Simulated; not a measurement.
# Mn3CoRh2As3, a composed functional: a self-consistent calculation at fixed positions

Program: an electronic-structure code (development build), plane waves with its own PAW datasets. The cell is a crystal's, with a point defect. It was generated, and needn't be a real material.

## Input

Lengths are in Å, energies in eV and positions fractional. Keys for the starting density, mixing and convergence are left out.

```yaml
crystal:
  lattice:
    - [6.354723, 0.031355, -0.033506]
    - [-3.150207, 5.527434, -0.036583]
    - [-0.019198, -0.035288, 3.759453]
  atoms:
    - { symbol: Mn, position: [0.59207, 0.017238, 0.554234] }
    - { symbol: Mn, position: [0.413351, 0.415311, 0.481122] }
    - { symbol: Mn, position: [0.998184, 0.621823, 0.552327] }
    - { symbol: Co, position: [0.261484, 0.016072, 0.971215] }
    - { symbol: Rh, position: [0.743966, 0.726658, 0.030516] }
    - { symbol: Rh, position: [0.979173, 0.278366, 0.981651] }
    - { symbol: As, position: [0.032181, 0.035913, 0.487804] }
    - { symbol: As, position: [0.328088, 0.634585, 0.949487] }
    - { symbol: As, position: [0.621161, 0.332427, 0.049459] }
kpoints:
  mp_grid: { grid: [3, 3, 5], shift: [0.5, 0.5, 0.5] }
magnetization:
  spin_polarized: false
scf:
  occupations: { method: fermi_dirac }
  lower_state_search: "off"
hamiltonian:
  pseudopotentials: { kind: paw }
  xc: { exchange: r2scan, correlation: pbesol }
basis:
  ecutwfc: 500
```

## Result

- Free energy: -44312.2498 eV per cell, -4923.5833 eV per atom (its zero depends on the PAW datasets)
- Energy extrapolated to zero smearing: -44312.0187 eV per cell
- Valence electrons: 141
- k-points at the start of the run: 23
- Spin: not polarised

Electrons near each atom are the smooth valence density's integral over a sphere (radii in Å: Mn 1.40, Co 1.39, Rh 1.40, As 1.40). The spheres may overlap, only waves up to 11 Å⁻¹ are summed, and the values aren't ionic charges.

| Atom | Electrons |
|---|---|
| Mn 1 | 14.22 |
| Mn 2 | 14.66 |
| Mn 3 | 14.32 |
| Co 4 | 16.94 |
| Rh 5 | 16.56 |
| Rh 6 | 16.54 |
| As 7 | 14.49 |
| As 8 | 14.55 |
| As 9 | 14.82 |

Long-wave Fourier components of the smooth valence density, as its integral over the cell times exp(-iG·r), in electrons:

| h k l | d, Å | Re | Im |
|---|---|---|---|
| 0 1 0 | 5.542 | 0.34 | -4.97 |
| 1 0 0 | 5.536 | 0.86 | -3.40 |
| 1 -1 0 | 5.490 | 7.93 | -6.30 |
| 0 0 1 | 3.759 | 15.1 | 7.14 |
| 1 1 0 | 3.208 | 4.67 | -1.34 |
| 1 -2 0 | 3.181 | -0.50 | -7.58 |
| 2 -1 0 | 3.177 | 0.91 | 1.66 |
| 0 1 -1 | 3.139 | -1.55 | -4.05 |
| 1 0 -1 | 3.137 | -11.3 | -2.99 |
| 1 -1 1 | 3.102 | -7.12 | -12.1 |
| 1 -1 -1 | 3.101 | 1.59 | 8.93 |
| 0 1 1 | 3.084 | -10.2 | 2.44 |
| 1 0 1 | 3.083 | 1.61 | 2.46 |
| 0 2 0 | 2.771 | 10.2 | -10.7 |

This state isn't known to be the ground state.
